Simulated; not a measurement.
# Si, r2SCAN: a self-consistent calculation at fixed positions

Program: an electronic-structure code (development build), plane waves with its own PAW datasets. The system is an isolated atom, molecule or cluster in a periodic box.

## Input

Lengths are in Å, energies in eV and positions fractional. Keys for the starting density, mixing and convergence are left out.

```yaml
crystal:
  lattice:
    - [8.291784, 0.0, 0.0]
    - [0.0, 8.527316, 0.0]
    - [0.0, 0.0, 8.59195]
  atoms:
    - { symbol: Si, position: [0.5, 0.5, 0.5], spin: 2.0 }
kpoints:
  mp_grid: { grid: [1, 1, 1], shift: [0.0, 0.0, 0.0] }
magnetization:
  spin_polarized: true
scf:
  occupations: { method: gaussian, width: 0.0301 }
hamiltonian:
  pseudopotentials: { kind: paw }
  xc: r2scan
basis:
  ecutwfc: 500
```

## Result

- Free energy: -634.3909 eV per cell, -634.3909 eV per atom (its zero depends on the PAW datasets)
- Energy extrapolated to zero smearing: -634.3909 eV per cell
- Valence electrons: 4
- k-points at the start of the run: 1 (the crystal's symmetry wasn't imposed)
- Spin: collinear
- Total spin moment of the cell: about 2.0 μB

Electrons near each atom are the smooth valence density's integral over a sphere (radii in Å: Si 1.40). The spheres may overlap, only waves up to 11 Å⁻¹ are summed, and the values aren't ionic charges. The spin moments are the program's own, from other spheres that don't overlap.

| Atom | Electrons | Spin moment, μB |
|---|---|---|
| Si 1 | 2.56 | 1.99 |

Long-wave Fourier components of the smooth valence density, as its integral over the cell times exp(-iG·r), in electrons:

| h k l | d, Å | Re | Im |
|---|---|---|---|
| 0 0 1 | 8.592 | -3.33 | 0.00 |
| 0 1 0 | 8.527 | -3.34 | 0.00 |
| 1 0 0 | 8.292 | -3.33 | 0.00 |
| 0 1 1 | 6.052 | 2.89 | 0.00 |
| 0 1 -1 | 6.052 | 2.69 | 0.00 |
| 1 0 1 | 5.966 | 2.91 | 0.00 |
| 1 0 -1 | 5.966 | 2.67 | 0.00 |
| 1 1 0 | 5.945 | 2.94 | 0.00 |
| 1 -1 0 | 5.945 | 2.65 | 0.00 |
| 1 1 1 | 4.889 | -2.65 | 0.00 |
| 1 1 -1 | 4.889 | -2.27 | 0.00 |
| 1 -1 1 | 4.889 | -2.24 | 0.00 |
| 1 -1 -1 | 4.889 | -2.20 | 0.00 |
| 0 0 2 | 4.296 | 1.95 | 0.00 |

This state isn't known to be the ground state.
